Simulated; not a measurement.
# Au2Sb4La2, a composed functional: a self-consistent calculation at fixed positions

Program: an electronic-structure code (development build), plane waves with its own PAW datasets. The cell matches entry 1510213 of the Crystallography Open Database, at 1.022 times its volume per atom.

## Input

Lengths are in Å, energies in eV and positions fractional. Keys for the starting density, mixing and convergence are left out.

```yaml
crystal:
  lattice:
    - [4.468329, 0.0, 0.0]
    - [0.0, 4.468329, 0.0]
    - [0.0, 0.0, 10.508028]
  atoms:
    - { symbol: Au, position: [0.75, 0.25, 0.0] }
    - { symbol: Au, position: [0.25, 0.75, 0.0] }
    - { symbol: Sb, position: [0.25, 0.25, 0.1694] }
    - { symbol: Sb, position: [0.75, 0.75, 0.8306] }
    - { symbol: La, position: [0.25, 0.25, 0.75315] }
    - { symbol: La, position: [0.75, 0.75, 0.24685] }
    - { symbol: Sb, position: [0.75, 0.25, 0.5] }
    - { symbol: Sb, position: [0.25, 0.75, 0.5] }
kpoints:
  mp_grid: { grid: [4, 4, 2], shift: [0.5, 0.5, 0.5] }
magnetization:
  spin_polarized: false
scf:
  occupations: { method: fermi_dirac }
  lower_state_search: "off"
hamiltonian:
  pseudopotentials: { kind: paw }
  xc: { exchange: r2scan, correlation: pbesol }
basis:
  ecutwfc: 500
```

## Result

- Free energy: -64945.2279 eV per cell, -8118.1535 eV per atom (its zero depends on the PAW datasets)
- Energy extrapolated to zero smearing: -64945.1947 eV per cell
- Valence electrons: 120
- k-points at the start of the run: 3
- Spin: not polarised

Electrons near each atom are the smooth valence density's integral over a sphere (radii in Å: Au 1.40, Sb 1.40, La 1.40). The spheres may overlap, only waves up to 11 Å⁻¹ are summed, and the values aren't ionic charges.

| Atom | Electrons |
|---|---|
| Au 1 | 17.90 |
| Au 2 | 17.90 |
| Sb 3 | 13.25 |
| Sb 4 | 13.25 |
| La 5 | 8.17 |
| La 6 | 8.17 |
| Sb 7 | 13.06 |
| Sb 8 | 13.06 |

Long-wave Fourier components of the smooth valence density, as its integral over the cell times exp(-iG·r), in electrons:

| h k l | d, Å | Re | Im |
|---|---|---|---|
| 0 0 1 | 10.508 | 22.1 | 0.00 |
| 0 0 2 | 5.254 | 28.6 | 0.00 |
| 0 1 1 | 4.112 | -7.25 | 0.00 |
| 0 1 -1 | 4.112 | 7.25 | 0.00 |
| 1 0 1 | 4.112 | -7.25 | 0.00 |
| 1 0 -1 | 4.112 | 7.25 | 0.00 |
| 0 0 3 | 3.503 | -13.9 | 0.00 |
| 0 1 2 | 3.404 | -16.2 | 0.00 |
| 0 1 -2 | 3.404 | 16.2 | 0.00 |
| 1 0 2 | 3.404 | -16.2 | 0.00 |
| 1 0 -2 | 3.404 | 16.2 | 0.00 |
| 1 1 0 | 3.160 | 16.1 | 0.00 |
| 1 -1 0 | 3.160 | -16.1 | 0.00 |
| 1 1 1 | 3.026 | -3.05 | 0.00 |

This state isn't known to be the ground state.
